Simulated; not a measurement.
# Sn4Cu4La2, PBE: a self-consistent calculation at fixed positions

Program: an electronic-structure code (development build), plane waves with its own PAW datasets. The cell is a slab in vacuum. It was generated, and needn't be a real material.

## Input

Lengths are in Å, energies in eV and positions fractional. Keys for the starting density, mixing and convergence are left out.

```yaml
crystal:
  lattice:
    - [10.700223, 0.0, 0.0]
    - [-0.114591, 4.55589, 0.0]
    - [0.0, 0.0, 11.783979]
  atoms:
    - { symbol: Sn, position: [0.88415, 0.986391, 0.100544] }
    - { symbol: Sn, position: [0.123082, 0.488735, 0.285185] }
    - { symbol: Cu, position: [0.623391, 0.000777, 0.098915] }
    - { symbol: Cu, position: [0.370901, 0.492062, 0.292584] }
    - { symbol: La, position: [0.247304, 0.008795, 0.098997] }
    - { symbol: La, position: [0.758998, 0.475168, 0.279923] }
    - { symbol: Sn, position: [0.488873, 0.00407, 0.273183] }
    - { symbol: Sn, position: [0.499395, 0.499031, 0.094208] }
    - { symbol: Cu, position: [0.993754, 0.992813, 0.281513] }
    - { symbol: Cu, position: [0.99022, 0.497638, 0.098248] }
kpoints:
  mp_grid: { grid: [2, 4, 1], shift: [0.5, 0.5, 0.0] }
magnetization:
  spin_polarized: false
scf:
  occupations: { method: fermi_dirac, width: 0.08 }
hamiltonian:
  pseudopotentials: { kind: paw }
  xc: pbe
basis:
  ecutwfc: 420
```

## Result

- Free energy: -63096.3378 eV per cell, -6309.6338 eV per atom (its zero depends on the PAW datasets)
- Energy extrapolated to zero smearing: -63096.2804 eV per cell
- Valence electrons: 154
- k-points at the start of the run: 4
- Spin: not polarised

Electrons near each atom are the smooth valence density's integral over a sphere (radii in Å: Sn 1.40, Cu 1.40, La 1.40). The spheres may overlap, only waves up to 11 Å⁻¹ are summed, and the values aren't ionic charges.

| Atom | Electrons |
|---|---|
| Sn 1 | 12.38 |
| Sn 2 | 12.31 |
| Cu 3 | 18.46 |
| Cu 4 | 18.43 |
| La 5 | 8.11 |
| La 6 | 8.10 |
| Sn 7 | 12.36 |
| Sn 8 | 12.30 |
| Cu 9 | 18.48 |
| Cu 10 | 18.47 |

Long-wave Fourier components of the smooth valence density, as its integral over the cell times exp(-iG·r), in electrons:

| h k l | d, Å | Re | Im |
|---|---|---|---|
| 0 0 1 | 11.784 | 45.2 | -116 |
| 1 0 0 | 10.697 | 4.67 | -0.03 |
| 1 0 1 | 7.920 | -4.07 | 10.5 |
| 1 0 -1 | 7.920 | 5.97 | 18.8 |
| 0 0 2 | 5.892 | -39.1 | -36.3 |
| 2 0 0 | 5.348 | 43.6 | 5.72 |
| 1 0 2 | 5.161 | 17.0 | 13.9 |
| 1 0 -2 | 5.161 | -22.0 | 16.5 |
| 2 0 1 | 4.870 | 21.9 | -38.6 |
| 2 0 -1 | 4.870 | 8.15 | 26.8 |
| 0 1 0 | 4.556 | 0.09 | -2.01 |
| 0 1 1 | 4.249 | 5.50 | 2.01 |
| 0 1 -1 | 4.249 | 9.34 | -0.90 |
| 1 -1 0 | 4.230 | 0.70 | 22.8 |

This state isn't known to be the ground state.
